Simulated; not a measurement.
# Nd4Tl2, PBE: a self-consistent calculation at fixed positions

Program: an electronic-structure code (development build), plane waves with its own PAW datasets. The cell is disordered. It was generated, and needn't be a real material.

## Input

Lengths are in Å, energies in eV and positions fractional. Keys for the starting density, mixing and convergence are left out.

```yaml
crystal:
  lattice:
    - [4.995612, 0.195585, 0.421544]
    - [0.151427, 5.709989, -0.951046]
    - [-1.420056, 0.603637, 6.216977]
  atoms:
    - { symbol: Nd, position: [0.743531, 0.436977, 0.337085] }
    - { symbol: Nd, position: [0.237522, 0.288997, 0.990344] }
    - { symbol: Tl, position: [0.446721, 0.828388, 0.808255] }
    - { symbol: Tl, position: [0.284954, 0.444395, 0.573599] }
    - { symbol: Nd, position: [0.98569, 0.815038, 0.076509] }
    - { symbol: Nd, position: [0.901348, 0.954974, 0.577551] }
kpoints:
  mp_grid: { grid: [4, 3, 3], shift: [0.5, 0.5, 0.5] }
magnetization:
  spin_polarized: false
scf:
  occupations: { method: fermi_dirac }
  lower_state_search: "off"
hamiltonian:
  pseudopotentials: { kind: paw }
  xc: pbe
basis:
  ecutwfc: 420
```

## Result

- Free energy: -52204.0674 eV per cell, -8700.6779 eV per atom (its zero depends on the PAW datasets)
- Energy extrapolated to zero smearing: -52203.0087 eV per cell
- Valence electrons: 82
- k-points at the start of the run: 18
- Spin: not polarised

Electrons near each atom are the smooth valence density's integral over a sphere (radii in Å: Nd 1.40, Tl 1.40). The spheres may overlap, only waves up to 11 Å⁻¹ are summed, and the values aren't ionic charges.

| Atom | Electrons |
|---|---|
| Nd 1 | 11.71 |
| Nd 2 | 11.67 |
| Tl 3 | 11.59 |
| Tl 4 | 11.55 |
| Nd 5 | 11.70 |
| Nd 6 | 11.67 |

Long-wave Fourier components of the smooth valence density, as its integral over the cell times exp(-iG·r), in electrons:

| h k l | d, Å | Re | Im |
|---|---|---|---|
| 0 0 1 | 6.333 | -0.40 | 6.29 |
| 0 1 0 | 5.771 | -2.89 | 4.05 |
| 1 0 0 | 4.967 | 7.22 | -6.26 |
| 0 1 -1 | 4.413 | 13.3 | -6.08 |
| 1 0 -1 | 4.186 | -12.0 | -1.42 |
| 0 1 1 | 4.131 | 1.10 | 13.5 |
| 1 1 0 | 3.844 | 0.61 | 8.46 |
| 1 -1 0 | 3.690 | 14.9 | 3.19 |
| 1 0 1 | 3.679 | 12.7 | -18.0 |
| 1 1 -1 | 3.523 | -9.29 | -0.15 |
| 1 -1 -1 | 3.269 | 17.0 | -6.61 |
| 0 0 2 | 3.166 | 10.5 | -5.25 |
| 1 -1 1 | 3.113 | -17.0 | -4.66 |
| 1 1 1 | 3.091 | -10.8 | -6.79 |

This state isn't known to be the ground state.
